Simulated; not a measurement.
# CuSiGaCa, a composed functional: a self-consistent calculation at fixed positions

Program: an electronic-structure code (development build), plane waves with its own PAW datasets. The cell is a known structure type with other elements put in, then strained and with its atoms displaced. It was generated, and needn't be a real material.

## Input

Lengths are in Å, energies in eV and positions fractional. Keys for the starting density, mixing and convergence are left out.

```yaml
crystal:
  lattice:
    - [4.216333, 0.012363, 0.018011]
    - [-2.09746, 3.611221, 0.006802]
    - [0.020968, 0.021249, 4.879163]
  atoms:
    - { symbol: Cu, position: [0.698274, 0.370151, 0.973929] }
    - { symbol: Si, position: [0.299283, 0.681249, 0.448531] }
    - { symbol: Ga, position: [0.672024, 0.334449, 0.564255] }
    - { symbol: Ca, position: [0.067375, 0.01856, 0.019754] }
kpoints:
  mp_grid: { grid: [3, 3, 3], shift: [0, 0, 0] }
magnetization:
  spin_polarized: false
scf:
  occupations: { method: fermi_dirac }
hamiltonian:
  pseudopotentials: { kind: paw }
  xc: { preset: r2scan0, exx: 0.197 }
basis:
  ecutwfc: 500
```

## Result

The hybrid ran on the mesh above. Its free energy and density were then corrected to a 5×5×4 mesh, by adding the change that an r2SCAN run showed between the two meshes.

- Free energy: -12877.4525 eV per cell, -3219.3631 eV per atom (its zero depends on the PAW datasets)
- Valence electrons: 46
- k-points at the start of the run: 14
- Spin: not polarised

Electrons near each atom are the smooth valence density's integral over a sphere (radii in Å: Cu 1.40, Si 1.40, Ga 1.40, Ca 1.40). The spheres may overlap, only waves up to 11 Å⁻¹ are summed, and the values aren't ionic charges.

| Atom | Electrons |
|---|---|
| Cu 1 | 19.07 |
| Si 2 | 3.29 |
| Ga 3 | 12.64 |
| Ca 4 | 8.69 |

Long-wave Fourier components of the smooth valence density, as its integral over the cell times exp(-iG·r), in electrons:

| h k l | d, Å | Re | Im |
|---|---|---|---|
| 0 0 1 | 4.879 | 11.8 | 5.43 |
| 1 0 0 | 3.652 | -4.49 | 19.5 |
| 1 -1 0 | 3.634 | -7.81 | -23.3 |
| 0 1 0 | 3.617 | -10.2 | -19.3 |
| 1 0 1 | 2.940 | -1.48 | 1.93 |
| 1 -1 1 | 2.918 | 8.59 | -11.2 |
| 0 1 1 | 2.918 | 5.21 | -8.71 |
| 1 -1 -1 | 2.910 | -1.72 | -4.39 |
| 1 0 -1 | 2.907 | 10.5 | 7.83 |
| 0 1 -1 | 2.894 | -4.87 | -0.74 |
| 0 0 2 | 2.439 | 22.7 | -2.41 |
| 2 -1 0 | 2.108 | 21.9 | -4.93 |
| 1 1 0 | 2.099 | 21.2 | -7.18 |
| 1 -2 0 | 2.088 | 22.4 | 2.24 |

This state isn't known to be the ground state.
